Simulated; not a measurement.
# N4W4, PBE: a self-consistent calculation at fixed positions

Program: an electronic-structure code (development build), plane waves with its own PAW datasets. The cell matches entry 1541850 of the Crystallography Open Database, at 1.019 times its volume per atom.

## Input

Lengths are in Å, energies in eV and positions fractional. Keys for the starting density, mixing and convergence are left out.

```yaml
crystal:
  lattice:
    - [4.15569937, 0.0, 0.0]
    - [0.0, 4.15569937, 0.0]
    - [0.0, 0.0, 4.15569937]
  atoms:
    - { symbol: "N", position: [0.5, 0.0, 0.0] }
    - { symbol: "N", position: [0.0, 0.0, 0.5] }
    - { symbol: "N", position: [0.0, 0.5, 0.0] }
    - { symbol: "N", position: [0.5, 0.5, 0.5] }
    - { symbol: W, position: [0.0, 0.0, 0.0], spin: 1, spin_axis: [0.47605, -0.87382, -0.09907] }
    - { symbol: W, position: [0.0, 0.5, 0.5], spin: 1, spin_axis: [0.93845, -0.34086, 0.05593] }
    - { symbol: W, position: [0.5, 0.5, 0.0], spin: 1, spin_axis: [0.50121, -0.71651, 0.48518] }
    - { symbol: W, position: [0.5, 0.0, 0.5], spin: 1, spin_axis: [0.28027, 0.62417, 0.72929] }
kpoints:
  mp_grid: { grid: [4, 4, 4], shift: [0.0, 0.0, 0.0] }
magnetization:
  noncollinear: true
  spin_orbit: false
scf:
  occupations: { method: fermi_dirac, width: 0.0464 }
hamiltonian:
  pseudopotentials: { kind: paw }
  xc: pbe
basis:
  ecutwfc: 420
```

## Result

- Free energy: -43070.5236 eV per cell, -5383.8154 eV per atom (its zero depends on the PAW datasets)
- Energy extrapolated to zero smearing: -43070.5004 eV per cell
- Valence electrons: 76
- k-points at the start of the run: 27
- Spin: spinor wavefunctions, with every site's spin moment under 0.01 μB

Electrons near each atom are the smooth valence density's integral over a sphere (radii in Å: N 1.02, W 1.40). The spheres may overlap, only waves up to 11 Å⁻¹ are summed, and the values aren't ionic charges.

| Atom | Electrons |
|---|---|
| N 1 | 5.42 |
| N 2 | 5.42 |
| N 3 | 5.42 |
| N 4 | 5.42 |
| W 5 | 13.43 |
| W 6 | 13.43 |
| W 7 | 13.43 |
| W 8 | 13.43 |

Long-wave Fourier components of the smooth valence density, as its integral over the cell times exp(-iG·r), in electrons:

| h k l | d, Å | Re | Im |
|---|---|---|---|
| 1 1 1 | 2.399 | 10.9 | 0.00 |
| 1 1 -1 | 2.399 | 10.9 | 0.00 |
| 1 -1 1 | 2.399 | 10.9 | 0.00 |
| 1 -1 -1 | 2.399 | 10.9 | 0.00 |
| 0 0 2 | 2.078 | 25.9 | 0.00 |
| 0 2 0 | 2.078 | 25.9 | 0.00 |
| 2 0 0 | 2.078 | 25.9 | 0.00 |
| 0 2 2 | 1.469 | 10.9 | 0.00 |
| 0 2 -2 | 1.469 | 10.9 | 0.00 |
| 2 0 2 | 1.469 | 10.9 | 0.00 |
| 2 0 -2 | 1.469 | 10.9 | 0.00 |
| 2 2 0 | 1.469 | 10.9 | 0.00 |
| 2 -2 0 | 1.469 | 10.9 | 0.00 |

This state isn't known to be the ground state.
